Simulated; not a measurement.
# Cr2O2Br2, PBE0: a self-consistent calculation at fixed positions

Program: an electronic-structure code (development build), plane waves with its own PAW datasets. The cell is a known structure type with other elements put in, at an estimated volume. It was generated, and needn't be a real material.

## Input

Lengths are in Å, energies in eV and positions fractional. Keys for the starting density, mixing and convergence are left out.

```yaml
crystal:
  lattice:
    - [3.706952, 0.0, 0.0]
    - [0.0, 3.413293, 0.0]
    - [0.0, 0.0, 8.348718]
  atoms:
    - { symbol: Cr, position: [0.25, 0.75, 0.1108], spin: 3.0 }
    - { symbol: Cr, position: [0.75, 0.25, 0.8892], spin: 3.0 }
    - { symbol: O, position: [0.25, 0.25, 0.945], spin: 0.0 }
    - { symbol: O, position: [0.75, 0.75, 0.055], spin: 0.0 }
    - { symbol: Br, position: [0.25, 0.25, 0.328], spin: 0.0 }
    - { symbol: Br, position: [0.75, 0.75, 0.672], spin: 0.0 }
kpoints:
  mp_grid: { grid: [5, 5, 2], shift: [0, 0, 0] }
magnetization:
  spin_polarized: true
scf:
  occupations: { method: fermi_dirac }
hamiltonian:
  pseudopotentials: { kind: paw }
  xc: pbe0
basis:
  ecutwfc: 420
```

## Result

- Free energy: -13463.1116 eV per cell, -2243.8519 eV per atom (its zero depends on the PAW datasets)
- Energy extrapolated to zero smearing: -13463.1116 eV per cell
- Valence electrons: 54
- k-points at the start of the run: 18
- Spin: collinear
- Total spin moment of the cell: about 6.0 μB

Electrons near each atom are the smooth valence density's integral over a sphere (radii in Å: Cr 1.40, O 0.95, Br 1.40). The spheres may overlap, only waves up to 11 Å⁻¹ are summed, and the values aren't ionic charges. The spin moments are the program's own, from other spheres that don't overlap.

| Atom | Electrons | Spin moment, μB |
|---|---|---|
| Cr 1 | 13.61 | 2.44 |
| Cr 2 | 13.61 | 2.44 |
| O 3 | 5.78 | 0.00 |
| O 4 | 5.78 | 0.00 |
| Br 5 | 6.16 | -0.04 |
| Br 6 | 6.16 | -0.04 |

Long-wave Fourier components of the smooth valence density, as its integral over the cell times exp(-iG·r), in electrons:

| h k l | d, Å | Re | Im |
|---|---|---|---|
| 0 0 1 | 8.349 | 25.0 | 0.00 |
| 0 0 2 | 4.174 | 6.85 | 0.00 |
| 1 0 1 | 3.388 | -15.5 | 0.00 |
| 1 0 -1 | 3.388 | 15.5 | 0.00 |
| 0 1 1 | 3.159 | 9.79 | 0.00 |
| 0 1 -1 | 3.159 | -9.79 | 0.00 |
| 0 0 3 | 2.783 | 0.52 | 0.00 |
| 1 0 2 | 2.772 | -7.90 | 0.00 |
| 1 0 -2 | 2.772 | 7.90 | 0.00 |
| 0 1 2 | 2.642 | 25.6 | 0.00 |
| 0 1 -2 | 2.642 | -25.6 | 0.00 |
| 1 1 0 | 2.511 | 4.64 | 0.00 |
| 1 -1 0 | 2.511 | -4.64 | 0.00 |
| 1 1 1 | 2.405 | 6.47 | 0.00 |

This state isn't known to be the ground state. A hybrid can settle in a wrong state on a partly filled d or f shell, so these values are doubtful.
